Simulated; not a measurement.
# Ru4In4TiSbH, PBEsol: a self-consistent calculation at fixed positions

Program: an electronic-structure code (development build), plane waves with its own PAW datasets. The cell is a stack of two films. It was generated, and needn't be a real material.

## Input

Lengths are in Å, energies in eV and positions fractional. Keys for the starting density, mixing and convergence are left out.

```yaml
crystal:
  lattice:
    - [4.024092, 0.125727, -0.014676]
    - [0.125727, 4.242259, -0.008503]
    - [-0.043657, -0.025293, 12.858005]
  atoms:
    - { symbol: Ru, position: [0.92323, 0.33621, 0.091927], spin: 2.0 }
    - { symbol: Ru, position: [0.913563, 0.313304, 0.437804], spin: 2.0 }
    - { symbol: Ru, position: [0.417212, 0.822867, 0.084501], spin: 2.0 }
    - { symbol: Ru, position: [0.412685, 0.807508, 0.444528], spin: 2.0 }
    - { symbol: In, position: [0.419549, 0.327926, 0.261766] }
    - { symbol: In, position: [0.426907, 0.325226, 0.625043] }
    - { symbol: In, position: [0.925822, 0.811504, 0.265867] }
    - { symbol: In, position: [0.925396, 0.831325, 0.618168] }
    - { symbol: Ti, position: [0.447895, 0.636002, 0.908619], spin: 1.0 }
    - { symbol: Sb, position: [0.457996, 0.133445, 0.813219] }
    - { symbol: H, position: [0.947809, 0.627425, 0.80668] }
kpoints:
  mp_grid: { grid: [5, 4, 2], shift: [0.0, 0.5, 0.0] }
magnetization:
  spin_polarized: true
scf:
  occupations: { method: fermi_dirac }
hamiltonian:
  pseudopotentials: { kind: paw }
  xc: pbesol
basis:
  ecutwfc: 420
```

## Result

- Free energy: -54256.9716 eV per cell, -4932.4520 eV per atom (its zero depends on the PAW datasets)
- Energy extrapolated to zero smearing: -54256.7832 eV per cell
- Valence electrons: 144
- k-points at the start of the run: 20
- Spin: collinear
- Total spin moment of the cell: about 4.3 μB

Electrons near each atom are the smooth valence density's integral over a sphere (radii in Å: Ru 1.40, In 1.40, Ti 1.40, Sb 1.40, H 0.66). The spheres may overlap, only waves up to 11 Å⁻¹ are summed, and the values aren't ionic charges. The spin moments are the program's own, from other spheres that don't overlap.

| Atom | Electrons | Spin moment, μB |
|---|---|---|
| Ru 1 | 14.72 | 1.20 |
| Ru 2 | 14.80 | 1.13 |
| Ru 3 | 14.90 | 0.63 |
| Ru 4 | 14.81 | 1.05 |
| In 5 | 11.53 | -0.01 |
| In 6 | 11.62 | 0.00 |
| In 7 | 11.53 | -0.01 |
| In 8 | 11.50 | 0.00 |
| Ti 9 | 11.07 | -0.08 |
| Sb 10 | 13.41 | 0.02 |
| H 11 | 0.53 | 0.01 |

Long-wave Fourier components of the smooth valence density, as its integral over the cell times exp(-iG·r), in electrons:

| h k l | d, Å | Re | Im |
|---|---|---|---|
| 0 0 1 | 12.858 | -7.11 | -14.6 |
| 0 0 2 | 6.429 | 6.87 | -5.31 |
| 0 0 3 | 4.286 | -8.13 | -8.98 |
| 0 1 0 | 4.236 | -0.93 | 0.03 |
| 0 1 -1 | 4.028 | -6.45 | -2.39 |
| 0 1 1 | 4.019 | 0.61 | 7.69 |
| 1 0 0 | 4.019 | -17.7 | -6.13 |
| 1 0 -1 | 3.843 | -14.8 | 10.7 |
| 1 0 1 | 3.828 | -7.11 | -18.4 |
| 0 1 -2 | 3.543 | -4.52 | 9.66 |
| 0 1 2 | 3.531 | -5.94 | 9.27 |
| 1 0 -2 | 3.418 | -1.17 | 13.0 |
| 1 0 2 | 3.397 | 5.82 | -12.4 |
| 0 0 4 | 3.214 | -16.4 | -7.15 |

This state isn't known to be the ground state.
